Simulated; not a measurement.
# Sn3Sm, r2SCAN0: a self-consistent calculation at fixed positions

Program: an electronic-structure code (development build), plane waves with its own PAW datasets. The cell is a known structure type with other elements put in, at an estimated volume. It was generated, and needn't be a real material.

## Input

Lengths are in Å, energies in eV and positions fractional. Keys for the starting density, mixing and convergence are left out.

```yaml
crystal:
  lattice:
    - [4.7323555, 0.0, 0.0]
    - [0.0, 4.7323555, 0.0]
    - [0.0, 0.0, 4.7323555]
  atoms:
    - { symbol: Sn, position: [0.0, 0.5, 0.5] }
    - { symbol: Sn, position: [0.5, 0.0, 0.5] }
    - { symbol: Sn, position: [0.5, 0.5, 0.0] }
    - { symbol: Sm, position: [0.0, 0.0, 0.0], spin: 5.0 }
kpoints:
  mp_grid: { grid: [4, 4, 4], shift: [0, 0, 0] }
magnetization:
  spin_polarized: true
scf:
  occupations: { method: fermi_dirac, width: 0.0431 }
hamiltonian:
  pseudopotentials: { kind: paw }
  xc: r2scan0
basis:
  ecutwfc: 500
```

## Result

- Free energy: -26373.0677 eV per cell, -6593.2669 eV per atom (its zero depends on the PAW datasets)
- Energy extrapolated to zero smearing: -26373.0668 eV per cell
- Valence electrons: 58
- k-points at the start of the run: 10
- Spin: collinear
- Total spin moment of the cell: about 5.8 μB

Electrons near each atom are the smooth valence density's integral over a sphere (radii in Å: Sn 1.40, Sm 1.40). The spheres may overlap, only waves up to 11 Å⁻¹ are summed, and the values aren't ionic charges. The spin moments are the program's own, from other spheres that don't overlap.

| Atom | Electrons | Spin moment, μB |
|---|---|---|
| Sn 1 | 12.19 | -0.05 |
| Sn 2 | 12.19 | -0.05 |
| Sn 3 | 12.18 | -0.02 |
| Sm 4 | 13.86 | 5.83 |

Long-wave Fourier components of the smooth valence density, as its integral over the cell times exp(-iG·r), in electrons:

| h k l | d, Å | Re | Im |
|---|---|---|---|
| 0 0 1 | 4.732 | 1.18 | 0.00 |
| 0 1 0 | 4.732 | 1.19 | 0.00 |
| 1 0 0 | 4.732 | 1.19 | 0.00 |
| 0 1 1 | 3.346 | 0.74 | 0.00 |
| 0 1 -1 | 3.346 | 0.74 | 0.00 |
| 1 0 1 | 3.346 | 0.74 | 0.00 |
| 1 0 -1 | 3.346 | 0.74 | 0.00 |
| 1 1 0 | 3.346 | 0.75 | 0.00 |
| 1 -1 0 | 3.346 | 0.75 | 0.00 |
| 1 1 1 | 2.732 | 30.4 | 0.00 |
| 1 1 -1 | 2.732 | 30.4 | 0.00 |
| 1 -1 1 | 2.732 | 30.4 | 0.00 |
| 1 -1 -1 | 2.732 | 30.4 | 0.00 |
| 0 0 2 | 2.366 | 25.9 | 0.00 |

This state isn't known to be the ground state. A hybrid can settle in a wrong state on a partly filled d or f shell, so these values are doubtful.
